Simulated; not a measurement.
# CePd2Ga2, revPBE: a self-consistent calculation at fixed positions

Program: an electronic-structure code (development build), plane waves with its own PAW datasets. The cell is a known structure type with other elements put in, at an estimated volume. It was generated, and needn't be a real material.

## Input

Lengths are in Å, energies in eV and positions fractional. Keys for the starting density, mixing and convergence are left out.

```yaml
crystal:
  lattice:
    - [0.0, 4.21075219, 0.0]
    - [4.21075219, 0.0, 0.0]
    - [2.10537609, 2.10537609, -5.19928484]
  atoms:
    - { symbol: Ce, position: [0.0, 0.0, 0.0] }
    - { symbol: Pd, position: [0.75, 0.25, 0.5] }
    - { symbol: Pd, position: [0.25, 0.75, 0.5] }
    - { symbol: Ga, position: [0.3814, 0.3814, 0.2372] }
    - { symbol: Ga, position: [0.6186, 0.6186, 0.7628] }
kpoints:
  mp_grid: { grid: [5, 5, 4], shift: [0.5, 0.5, 0.0] }
magnetization:
  spin_polarized: false
scf:
  occupations: { method: fermi_dirac }
  lower_state_search: "off"
hamiltonian:
  pseudopotentials: { kind: paw }
  xc: revpbe
basis:
  ecutwfc: 420
```

## Result

- Free energy: -28116.7273 eV per cell, -5623.3455 eV per atom (its zero depends on the PAW datasets)
- Energy extrapolated to zero smearing: -28116.5779 eV per cell
- Valence electrons: 74
- k-points at the start of the run: 33
- Spin: not polarised

Electrons near each atom are the smooth valence density's integral over a sphere (radii in Å: Ce 1.40, Pd 1.40, Ga 1.40). The spheres may overlap, only waves up to 11 Å⁻¹ are summed, and the values aren't ionic charges.

| Atom | Electrons |
|---|---|
| Ce 1 | 9.28 |
| Pd 2 | 17.49 |
| Pd 3 | 17.49 |
| Ga 4 | 12.41 |
| Ga 5 | 12.41 |

Long-wave Fourier components of the smooth valence density, as its integral over the cell times exp(-iG·r), in electrons:

| h k l | d, Å | Re | Im |
|---|---|---|---|
| 0 0 1 | 5.199 | -20.6 | 0.00 |
| 0 1 0 | 3.903 | -8.61 | 0.00 |
| 0 1 1 | 3.903 | -8.61 | 0.00 |
| 1 0 0 | 3.903 | -8.61 | 0.00 |
| 1 0 1 | 3.903 | -8.61 | 0.00 |
| 1 1 1 | 2.978 | -0.66 | 0.00 |
| 1 -1 0 | 2.978 | -0.66 | 0.00 |
| 0 1 2 | 2.676 | 14.1 | 0.00 |
| 0 1 -1 | 2.676 | 14.1 | 0.00 |
| 1 0 2 | 2.676 | 14.1 | 0.00 |
| 1 0 -1 | 2.676 | 14.1 | 0.00 |
| 0 0 2 | 2.600 | 7.34 | 0.00 |
| 1 1 0 | 2.584 | 25.0 | 0.00 |
| 1 1 2 | 2.584 | 25.0 | 0.00 |

This state isn't known to be the ground state.
